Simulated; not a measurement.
# Li2GaAg, HSE06 with spin-orbit coupling: a self-consistent calculation at fixed positions

Program: an electronic-structure code (development build), plane waves with its own PAW datasets. The cell is a known structure type with other elements put in, then strained and with its atoms displaced. It was generated, and needn't be a real material.

## Input

Lengths are in Å, energies in eV and positions fractional. Keys for the starting density, mixing and convergence are left out.

```yaml
crystal:
  lattice:
    - [-0.065259, 3.333365, 3.187696]
    - [3.01007, -0.058859, 3.181296]
    - [2.969285, 3.286179, -0.018073]
  atoms:
    - { symbol: Li, position: [0.257979, 0.268579, 0.247593] }
    - { symbol: Li, position: [0.720417, 0.76348, 0.762853] }
    - { symbol: Ga, position: [0.505984, 0.459413, 0.546684] }
    - { symbol: Ag, position: [0.960644, 0.051495, 0.007373] }
kpoints:
  mp_grid: { grid: [3, 3, 3], shift: [0, 0, 0] }
magnetization:
  noncollinear: true
  spin_orbit: true
scf:
  occupations: { method: gaussian, width: 0.067 }
hamiltonian:
  pseudopotentials: { kind: paw_fr }
  xc: hse06
basis:
  ecutwfc: 420
```

## Result

The hybrid ran on the mesh above. Its free energy and density were then corrected to a 5×5×5 mesh, by adding the change that a PBE run showed between the two meshes.

- Free energy: -11785.9625 eV per cell, -2946.4906 eV per atom (its zero depends on the PAW datasets)
- Valence electrons: 38
- k-points at the start of the run: 14
- Spin: spinor wavefunctions, with every site's spin moment under 0.01 μB

Electrons near each atom are the smooth valence density's integral over a sphere (radii in Å: Li 1.40, Ga 1.40, Ag 1.40). The spheres may overlap, only waves up to 11 Å⁻¹ are summed, and the values aren't ionic charges.

| Atom | Electrons |
|---|---|
| Li 1 | 2.87 |
| Li 2 | 2.86 |
| Ga 3 | 11.83 |
| Ag 4 | 18.08 |

Long-wave Fourier components of the smooth valence density, as the integral over the cell of the density times exp(-iG·r), in electrons:

| h k l | d, Å | Re | Im |
|---|---|---|---|
| 1 0 0 | 3.715 | 3.42 | 3.88 |
| 0 1 0 | 3.703 | 3.86 | -7.11 |
| 0 0 1 | 3.641 | 4.91 | 2.22 |
| 1 1 1 | 3.613 | 4.56 | -1.01 |
| 1 0 1 | 3.338 | 18.4 | -0.53 |
| 1 1 0 | 3.193 | 18.5 | 1.14 |
| 0 1 1 | 3.021 | 17.2 | -4.47 |
| 0 1 -1 | 2.312 | 19.3 | 1.06 |
| 2 1 1 | 2.303 | 20.6 | 0.37 |
| 1 -1 0 | 2.278 | 18.7 | 3.63 |
| 1 1 2 | 2.204 | 19.3 | -4.58 |
| 1 0 -1 | 2.203 | 19.3 | 4.94 |
| 1 2 1 | 2.186 | 18.8 | -3.23 |
| 1 -1 1 | 2.005 | 1.32 | 8.04 |

This state isn't known to be the ground state.
